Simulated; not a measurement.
# Co3Tl2S8K2Se4As4Ni4, PBE: a self-consistent calculation at fixed positions

Program: an electronic-structure code (development build), plane waves with its own PAW datasets. The cell is a stack of two films. It was generated, and needn't be a real material.

## Input

Lengths are in Å, energies in eV and positions fractional. Keys for the starting density, mixing and convergence are left out.

```yaml
crystal:
  lattice:
    - [6.142274, -0.011494, 0.002526]
    - [0.421853, 6.102603, 0.009937]
    - [0.006809, 0.026435, 16.557591]
  atoms:
    - { symbol: Co, position: [0.46181, 0.668652, 0.071416] }
    - { symbol: Co, position: [0.949974, 0.195671, 0.086528] }
    - { symbol: Co, position: [0.328114, 0.856078, 0.385137] }
    - { symbol: Tl, position: [0.99087, 0.755533, 0.562088] }
    - { symbol: Tl, position: [0.404733, 0.200883, 0.214714] }
    - { symbol: S, position: [0.04606, 0.592521, 0.054759] }
    - { symbol: S, position: [0.561332, 0.051194, 0.108091] }
    - { symbol: S, position: [0.103567, 0.63952, 0.430549] }
    - { symbol: S, position: [0.565663, 0.13173, 0.356757] }
    - { symbol: S, position: [0.650651, 0.712742, 0.556509] }
    - { symbol: S, position: [0.433638, 0.558154, 0.233023] }
    - { symbol: S, position: [0.04573, 0.101924, 0.539161] }
    - { symbol: S, position: [0.07298, 0.141931, 0.222565] }
    - { symbol: K, position: [0.470838, 0.317866, 0.535372] }
    - { symbol: K, position: [0.91428, 0.677677, 0.258403] }
    - { symbol: Se, position: [0.176399, 0.753238, 0.769014] }
    - { symbol: Se, position: [0.413915, 0.419158, 0.948133] }
    - { symbol: Se, position: [0.675156, 0.869168, 0.666882] }
    - { symbol: Se, position: [0.892632, 0.212974, 0.833204] }
    - { symbol: As, position: [0.945374, 0.484659, 0.681088] }
    - { symbol: As, position: [0.639774, 0.597498, 0.852716] }
    - { symbol: As, position: [0.450168, 0.157637, 0.731196] }
    - { symbol: As, position: [0.137531, 0.961503, 0.929037] }
    - { symbol: Ni, position: [0.520363, 0.093009, 0.906134] }
    - { symbol: Ni, position: [0.023405, 0.062484, 0.719136] }
    - { symbol: Ni, position: [0.045124, 0.557744, 0.874934] }
    - { symbol: Ni, position: [0.541963, 0.571462, 0.7232] }
kpoints:
  mp_grid: { grid: [3, 3, 1], shift: [0.0, 0.5, 0.5] }
magnetization:
  spin_polarized: false
scf:
  occupations: { method: fermi_dirac, width: 0.0548 }
  lower_state_search: "off"
hamiltonian:
  pseudopotentials: { kind: paw }
  xc: pbe
basis:
  ecutwfc: 420
```

## Result

- Free energy: -113204.9873 eV per cell, -4192.7773 eV per atom (its zero depends on the PAW datasets)
- Energy extrapolated to zero smearing: -113204.8180 eV per cell
- Valence electrons: 339
- k-points at the start of the run: 5
- Spin: not polarised

Electrons near each atom are the smooth valence density's integral over a sphere (radii in Å: Co 1.39, Tl 1.40, S 1.32, K 1.40, Se 1.40, As 1.40, Ni 1.38). The spheres may overlap, only waves up to 11 Å⁻¹ are summed, and the values aren't ionic charges.

| Atom | Electrons |
|---|---|
| Co 1 | 15.99 |
| Co 2 | 16.00 |
| Co 3 | 16.33 |
| Tl 4 | 12.06 |
| Tl 5 | 12.05 |
| S 6 | 5.01 |
| S 7 | 5.40 |
| S 8 | 5.43 |
| S 9 | 5.18 |
| S 10 | 5.83 |
| S 11 | 5.33 |
| S 12 | 5.36 |
| S 13 | 5.56 |
| K 14 | 7.87 |
| K 15 | 7.84 |
| Se 16 | 15.17 |
| Se 17 | 15.15 |
| Se 18 | 15.54 |
| Se 19 | 15.10 |
| As 20 | 13.92 |
| As 21 | 14.05 |
| As 22 | 13.86 |
| As 23 | 13.72 |
| Ni 24 | 17.43 |
| Ni 25 | 17.76 |
| Ni 26 | 17.53 |
| Ni 27 | 17.81 |

Long-wave Fourier components of the smooth valence density, as its integral over the cell times exp(-iG·r), in electrons:

| h k l | d, Å | Re | Im |
|---|---|---|---|
| 0 0 1 | 16.558 | 42.6 | 89.3 |
| 0 0 2 | 8.279 | -38.6 | 9.00 |
| 1 0 0 | 6.128 | -6.61 | -16.6 |
| 0 1 0 | 6.103 | 2.18 | 12.4 |
| 1 0 1 | 5.748 | -29.3 | 8.88 |
| 1 0 -1 | 5.746 | 13.4 | -23.7 |
| 0 1 1 | 5.733 | -21.0 | -38.2 |
| 0 1 -1 | 5.721 | -5.56 | -17.9 |
| 0 0 3 | 5.519 | 2.55 | -12.9 |
| 1 0 2 | 4.927 | 21.5 | -19.2 |
| 1 0 -2 | 4.924 | -32.5 | -3.41 |
| 0 1 2 | 4.920 | -4.92 | 3.16 |
| 0 1 -2 | 4.905 | -0.24 | 4.26 |
| 1 1 0 | 4.477 | 18.1 | -9.53 |

This state isn't known to be the ground state.
